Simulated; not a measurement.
# TbSe, RPBE: a self-consistent calculation at fixed positions

Program: an electronic-structure code (development build), plane waves with its own PAW datasets. The cell is a known structure type with other elements put in, at an estimated volume. It was generated, and needn't be a real material.

## Input

Lengths are in Å, energies in eV and positions fractional. Keys for the starting density, mixing and convergence are left out.

```yaml
crystal:
  lattice:
    - [0.0, 2.936982, 2.936982]
    - [2.936982, 0.0, 2.936982]
    - [2.936982, 2.936982, 0.0]
  atoms:
    - { symbol: Tb, position: [0.0, 0.0, 0.0] }
    - { symbol: Se, position: [0.5, 0.5, 0.5] }
kpoints:
  mp_grid: { grid: [5, 5, 5], shift: [0.0, 0.0, 0.0] }
magnetization:
  spin_polarized: false
scf:
  occupations: { method: fermi_dirac }
  lower_state_search: "off"
hamiltonian:
  pseudopotentials: { kind: paw }
  xc: rpbe
basis:
  ecutwfc: 420
```

## Result

- Free energy: -15428.8862 eV per cell, -7714.4431 eV per atom (its zero depends on the PAW datasets)
- Energy extrapolated to zero smearing: -15428.4728 eV per cell
- Valence electrons: 35
- k-points at the start of the run: 10
- Spin: not polarised

Electrons near each atom are the smooth valence density's integral over a sphere (radii in Å: Tb 1.40, Se 1.40). The spheres may overlap, only waves up to 11 Å⁻¹ are summed, and the values aren't ionic charges.

| Atom | Electrons |
|---|---|
| Tb 1 | 16.92 |
| Se 2 | 15.20 |

Long-wave Fourier components of the smooth valence density, as its integral over the cell times exp(-iG·r), in electrons:

| h k l | d, Å | Re | Im |
|---|---|---|---|
| 1 1 1 | 3.391 | 0.94 | 0.00 |
| 0 0 1 | 3.391 | 0.94 | 0.00 |
| 0 1 0 | 3.391 | 0.94 | 0.00 |
| 1 0 0 | 3.391 | 0.94 | 0.00 |
| 0 1 1 | 2.937 | 22.3 | 0.00 |
| 1 0 1 | 2.937 | 22.3 | 0.00 |
| 1 1 0 | 2.937 | 22.3 | 0.00 |
| 0 1 -1 | 2.077 | 16.2 | 0.00 |
| 1 0 -1 | 2.077 | 16.2 | 0.00 |
| 1 1 2 | 2.077 | 16.2 | 0.00 |
| 1 2 1 | 2.077 | 16.2 | 0.00 |
| 1 -1 0 | 2.077 | 16.2 | 0.00 |
| 2 1 1 | 2.077 | 16.2 | 0.00 |
| 0 1 2 | 1.771 | -0.27 | 0.00 |

This state isn't known to be the ground state.
